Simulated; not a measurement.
# TiF6Mg, r2SCAN: a self-consistent calculation at fixed positions

Program: an electronic-structure code (development build), plane waves with its own PAW datasets. The cell is a known structure type with other elements put in, then strained and with its atoms displaced. It was generated, and needn't be a real material.

## Input

Lengths are in Å, energies in eV and positions fractional. Keys for the starting density, mixing and convergence are left out.

```yaml
crystal:
  lattice:
    - [5.155973, 0.161066, -0.168576]
    - [-2.4385, 4.502474, 0.139538]
    - [-0.238057, -3.000434, 4.184703]
  atoms:
    - { symbol: Ti, position: [0.994514, 0.978394, 0.959211] }
    - { symbol: F, position: [0.222675, 0.934048, 0.762264] }
    - { symbol: F, position: [0.840845, 0.097837, 0.74989] }
    - { symbol: F, position: [0.681528, 0.511177, 0.761956] }
    - { symbol: F, position: [0.736791, 0.067306, 0.171921] }
    - { symbol: F, position: [0.104252, 0.843621, 0.223115] }
    - { symbol: F, position: [0.334351, 0.495897, 0.245246] }
    - { symbol: Mg, position: [0.460114, 0.981047, 0.467841] }
kpoints:
  mp_grid: { grid: [4, 5, 4], shift: [0.5, 0.5, 0.5] }
magnetization:
  spin_polarized: false
scf:
  occupations: { method: fermi_dirac, width: 0.0251 }
  lower_state_search: "off"
hamiltonian:
  pseudopotentials: { kind: paw }
  xc: r2scan
basis:
  ecutwfc: 500
```

## Result

- Free energy: -9300.3880 eV per cell, -1162.5485 eV per atom (its zero depends on the PAW datasets)
- Energy extrapolated to zero smearing: -9300.3880 eV per cell
- Valence electrons: 64
- k-points at the start of the run: 40
- Spin: not polarised

Electrons near each atom are the smooth valence density's integral over a sphere (radii in Å: Ti 1.40, F 0.96, Mg 1.40). The spheres may overlap, only waves up to 11 Å⁻¹ are summed, and the values aren't ionic charges.

| Atom | Electrons |
|---|---|
| Ti 1 | 13.26 |
| F 2 | 6.88 |
| F 3 | 6.83 |
| F 4 | 6.80 |
| F 5 | 6.77 |
| F 6 | 6.84 |
| F 7 | 6.78 |
| Mg 8 | 10.17 |

Long-wave Fourier components of the smooth valence density, as its integral over the cell times exp(-iG·r), in electrons:

| h k l | d, Å | Re | Im |
|---|---|---|---|
| 1 0 0 | 4.264 | 4.10 | 0.19 |
| 0 1 -1 | 4.264 | 0.36 | -2.85 |
| 1 -1 0 | 4.220 | 1.84 | -2.59 |
| 0 0 1 | 4.213 | 5.75 | 1.21 |
| 1 0 -1 | 3.809 | 24.3 | 0.08 |
| 0 1 0 | 3.757 | 22.8 | 3.80 |
| 1 -1 1 | 3.478 | 22.2 | 5.40 |
| 1 1 -1 | 2.699 | -2.46 | 2.07 |
| 1 -1 -1 | 2.651 | 4.06 | -2.92 |
| 2 -1 0 | 2.570 | 0.83 | -2.06 |
| 0 1 -2 | 2.567 | 9.02 | -1.86 |
| 1 -2 1 | 2.553 | 1.27 | 4.21 |
| 1 0 1 | 2.551 | 5.37 | 6.81 |
| 2 0 -1 | 2.285 | -2.90 | -0.19 |

This state isn't known to be the ground state.
